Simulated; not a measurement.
# Fe4Ga2O8, PBE +U: a self-consistent calculation at fixed positions

Program: an electronic-structure code (development build), plane waves with its own PAW datasets. The cell is a known structure type with other elements put in, at an estimated volume. It was generated, and needn't be a real material.

## Input

Lengths are in Å, energies in eV and positions fractional. Keys for the starting density, mixing and convergence are left out.

```yaml
crystal:
  lattice:
    - [0.0, 4.1671502, 4.1671502]
    - [4.1671502, 0.0, 4.1671502]
    - [4.1671502, 4.1671502, 0.0]
  atoms:
    - { symbol: Fe, position: [0.625, 0.625, 0.625], spin: 4.0 }
    - { symbol: Fe, position: [0.125, 0.625, 0.625], spin: 4.0 }
    - { symbol: Fe, position: [0.625, 0.625, 0.125], spin: 4.0 }
    - { symbol: Fe, position: [0.625, 0.125, 0.625], spin: 4.0 }
    - { symbol: Ga, position: [0.0, 0.0, 0.0] }
    - { symbol: Ga, position: [0.25, 0.25, 0.25] }
    - { symbol: O, position: [0.368, 0.368, 0.368] }
    - { symbol: O, position: [0.354, 0.882, 0.882] }
    - { symbol: O, position: [0.368, 0.368, 0.896] }
    - { symbol: O, position: [0.882, 0.354, 0.882] }
    - { symbol: O, position: [0.896, 0.368, 0.368] }
    - { symbol: O, position: [0.882, 0.882, 0.882] }
    - { symbol: O, position: [0.368, 0.896, 0.368] }
    - { symbol: O, position: [0.882, 0.882, 0.354] }
kpoints:
  mp_grid: { grid: [4, 4, 4], shift: [0.0, 0.0, 0.0] }
magnetization:
  spin_polarized: true
scf:
  occupations: { method: gaussian, width: 0.0726 }
hamiltonian:
  pseudopotentials: { kind: paw }
  xc: pbe
  hubbard:
    projectors: all-electron-ortho-atomic
    sites: [{ species: Fe, l: d, u_eff: 1.9 }]
basis:
  ecutwfc: 420
```

## Result

- Free energy: -30020.2427 eV per cell, -2144.3030 eV per atom (its zero depends on the PAW datasets)
- Energy extrapolated to zero smearing: -30020.2363 eV per cell
- Valence electrons: 138
- k-points at the start of the run: 36 (the crystal's symmetry wasn't imposed)
- Spin: collinear
- Total spin moment of the cell: about 18.0 μB

Electrons near each atom are the smooth valence density's integral over a sphere (radii in Å: Fe 1.40, Ga 1.40, O 0.95). The spheres may overlap, only waves up to 11 Å⁻¹ are summed, and the values aren't ionic charges. The spin moments are the program's own, from other spheres that don't overlap.

| Atom | Electrons | Spin moment, μB |
|---|---|---|
| Fe 1 | 15.32 | 3.71 |
| Fe 2 | 15.32 | 3.71 |
| Fe 3 | 15.32 | 3.71 |
| Fe 4 | 15.30 | 3.76 |
| Ga 5 | 14.91 | 0.02 |
| Ga 6 | 14.91 | 0.02 |
| O 7 | 5.80 | 0.22 |
| O 8 | 5.80 | 0.22 |
| O 9 | 5.80 | 0.22 |
| O 10 | 5.80 | 0.21 |
| O 11 | 5.80 | 0.22 |
| O 12 | 5.80 | 0.22 |
| O 13 | 5.80 | 0.21 |
| O 14 | 5.80 | 0.22 |

Long-wave Fourier components of the smooth valence density, as its integral over the cell times exp(-iG·r), in electrons:

| h k l | d, Å | Re | Im |
|---|---|---|---|
| 0 0 1 | 4.812 | -6.30 | 6.30 |
| 0 1 0 | 4.812 | -6.31 | 6.31 |
| 1 0 0 | 4.812 | -6.30 | 6.30 |
| 1 1 1 | 4.812 | -6.30 | -6.30 |
| 0 1 -1 | 2.947 | 18.1 | 0.00 |
| 1 0 -1 | 2.947 | 18.1 | 0.00 |
| 1 1 2 | 2.947 | 18.1 | 0.00 |
| 1 2 1 | 2.947 | 18.1 | 0.00 |
| 1 -1 0 | 2.947 | 18.1 | 0.00 |
| 2 1 1 | 2.947 | 18.1 | 0.00 |
| 0 1 2 | 2.513 | 22.9 | 22.9 |
| 0 2 1 | 2.513 | 22.9 | 22.9 |
| 1 0 2 | 2.513 | 22.9 | 22.9 |
| 1 1 -1 | 2.513 | 22.9 | -22.9 |

This state isn't known to be the ground state.
